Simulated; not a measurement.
# S2O8Cd2, a composed functional: a self-consistent calculation at fixed positions

Program: an electronic-structure code (development build), plane waves with its own PAW datasets. The cell is a known structure type with other elements put in, at an estimated volume, with no exact symmetry. It was generated, and needn't be a real material.

## Input

Lengths are in Å, energies in eV and positions fractional. Keys for the starting density, mixing and convergence are left out.

```yaml
crystal:
  lattice:
    - [2.84840681, 4.31818957, -0.01768813]
    - [2.80042462, -4.28677932, 0.02114028]
    - [-0.0044879, 0.03304733, -7.34681214]
  atoms:
    - { symbol: S, position: [0.374629, 0.660645, 0.746787] }
    - { symbol: S, position: [0.671353, 0.341893, 0.250838] }
    - { symbol: O, position: [0.274284, 0.757828, 0.942681] }
    - { symbol: O, position: [0.740581, 0.235209, 0.446926] }
    - { symbol: O, position: [0.73673, 0.233801, 0.05812] }
    - { symbol: O, position: [0.265022, 0.756394, 0.547253] }
    - { symbol: Cd, position: [0.005422, 0.999035, 0.000349] }
    - { symbol: Cd, position: [0.001043, 0.984643, 0.494738] }
    - { symbol: O, position: [0.720816, 0.777312, 0.746199] }
    - { symbol: O, position: [0.288209, 0.208715, 0.254032] }
    - { symbol: O, position: [0.787651, 0.739184, 0.251974] }
    - { symbol: O, position: [0.218165, 0.296867, 0.755906] }
kpoints:
  mp_grid: { grid: [4, 4, 3], shift: [0.5, 0.0, 0.5] }
magnetization:
  spin_polarized: false
scf:
  occupations: { method: fermi_dirac }
  lower_state_search: "off"
hamiltonian:
  pseudopotentials: { kind: paw }
  xc:
    exchange: { pbe: { weight: 1.0, kappa: 0.458, mu: 0.158 } }
    correlation: pbe
basis:
  ecutwfc: 420
```

## Result

- Free energy: -22650.1380 eV per cell, -1887.5115 eV per atom (its zero depends on the PAW datasets)
- Energy extrapolated to zero smearing: -22650.1378 eV per cell
- Valence electrons: 100
- k-points at the start of the run: 24
- Spin: not polarised

Electrons near each atom are the smooth valence density's integral over a sphere (radii in Å: S 1.32, O 0.95, Cd 1.40). The spheres may overlap, only waves up to 11 Å⁻¹ are summed, and the values aren't ionic charges.

| Atom | Electrons |
|---|---|
| S 1 | 6.92 |
| S 2 | 6.67 |
| O 3 | 5.62 |
| O 4 | 5.62 |
| O 5 | 5.67 |
| O 6 | 5.58 |
| Cd 7 | 18.63 |
| Cd 8 | 18.70 |
| O 9 | 5.67 |
| O 10 | 5.53 |
| O 11 | 5.51 |
| O 12 | 5.60 |

Long-wave Fourier components of the smooth valence density, as the integral over the cell of the density times exp(-iG·r), in electrons:

| h k l | d, Å | Re | Im |
|---|---|---|---|
| 0 0 1 | 7.347 | -0.45 | -0.89 |
| 1 0 0 | 4.746 | 26.5 | -0.10 |
| 0 1 0 | 4.698 | 30.7 | 2.11 |
| 1 -1 0 | 4.302 | 27.6 | -0.64 |
| 1 0 1 | 3.994 | 11.6 | -1.88 |
| 1 0 -1 | 3.980 | -12.1 | 0.75 |
| 0 1 -1 | 3.969 | 12.1 | 0.55 |
| 0 1 1 | 3.947 | -11.9 | -3.99 |
| 1 -1 1 | 3.727 | -13.5 | 1.50 |
| 1 -1 -1 | 3.698 | 13.7 | 0.86 |
| 0 0 2 | 3.673 | 19.7 | 1.60 |
| 1 0 2 | 2.910 | 28.6 | -0.31 |
| 0 1 -2 | 2.902 | 29.1 | 0.59 |
| 1 0 -2 | 2.900 | 26.2 | -1.89 |

This state isn't known to be the ground state.
